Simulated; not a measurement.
# Ce2Si2Au2, r2SCAN: a self-consistent calculation at fixed positions

Program: an electronic-structure code (development build), plane waves with its own PAW datasets. The cell is a known structure type with other elements put in, at an estimated volume. It was generated, and needn't be a real material.

## Input

Lengths are in Å, energies in eV and positions fractional. Keys for the starting density, mixing and convergence are left out.

```yaml
crystal:
  lattice:
    - [2.246174, 3.890485, 0.0]
    - [-2.246174, 3.890485, 0.0]
    - [0.0, 0.0, 7.33297]
  atoms:
    - { symbol: Ce, position: [0.0, 0.0, 0.02326] }
    - { symbol: Ce, position: [0.0, 0.0, 0.52326] }
    - { symbol: Si, position: [0.6667, 0.6666, 0.8014] }
    - { symbol: Si, position: [0.3334, 0.3333, 0.3014] }
    - { symbol: Au, position: [0.6667, 0.6666, 0.22] }
    - { symbol: Au, position: [0.3334, 0.3333, 0.72] }
kpoints:
  mp_grid: { grid: [5, 5, 3], shift: [0.0, 0.0, 0.5] }
magnetization:
  spin_polarized: false
scf:
  occupations: { method: fermi_dirac, width: 0.044 }
  lower_state_search: standard
hamiltonian:
  pseudopotentials: { kind: paw }
  xc: r2scan
basis:
  ecutwfc: 500
```

## Result

- Free energy: -40788.5953 eV per cell, -6798.0992 eV per atom (its zero depends on the PAW datasets)
- Energy extrapolated to zero smearing: -40788.5433 eV per cell
- Valence electrons: 70
- k-points at the start of the run: 24
- Spin: not polarised

Electrons near each atom are the smooth valence density's integral over a sphere (radii in Å: Ce 1.40, Si 1.40, Au 1.40). The spheres may overlap, only waves up to 11 Å⁻¹ are summed, and the values aren't ionic charges.

| Atom | Electrons |
|---|---|
| Ce 1 | 9.35 |
| Ce 2 | 9.35 |
| Si 3 | 3.32 |
| Si 4 | 3.32 |
| Au 5 | 18.03 |
| Au 6 | 18.03 |

Long-wave Fourier components of the smooth valence density, as the integral over the cell of the density times exp(-iG·r), in electrons:

| h k l | d, Å | Re | Im |
|---|---|---|---|
| 0 1 0 | 3.890 | -3.05 | -0.01 |
| 1 0 0 | 3.890 | -3.05 | 0.01 |
| 1 1 0 | 3.890 | -3.04 | 0.00 |
| 0 0 2 | 3.667 | -16.4 | -11.5 |
| 0 1 1 | 3.437 | 19.7 | 5.12 |
| 0 1 -1 | 3.437 | -19.7 | 5.11 |
| 1 0 1 | 3.437 | 19.7 | 5.11 |
| 1 0 -1 | 3.437 | -19.7 | 5.12 |
| 1 1 1 | 3.437 | -19.7 | -5.12 |
| 1 1 -1 | 3.437 | 19.7 | -5.12 |
| 0 1 2 | 2.668 | 17.1 | 1.31 |
| 0 1 -2 | 2.668 | 17.1 | -1.30 |
| 1 0 2 | 2.668 | 17.1 | 1.30 |
| 1 0 -2 | 2.668 | 17.1 | -1.31 |

This state isn't known to be the ground state. Spin polarisation was switched off, and a magnetic state may lie much lower.
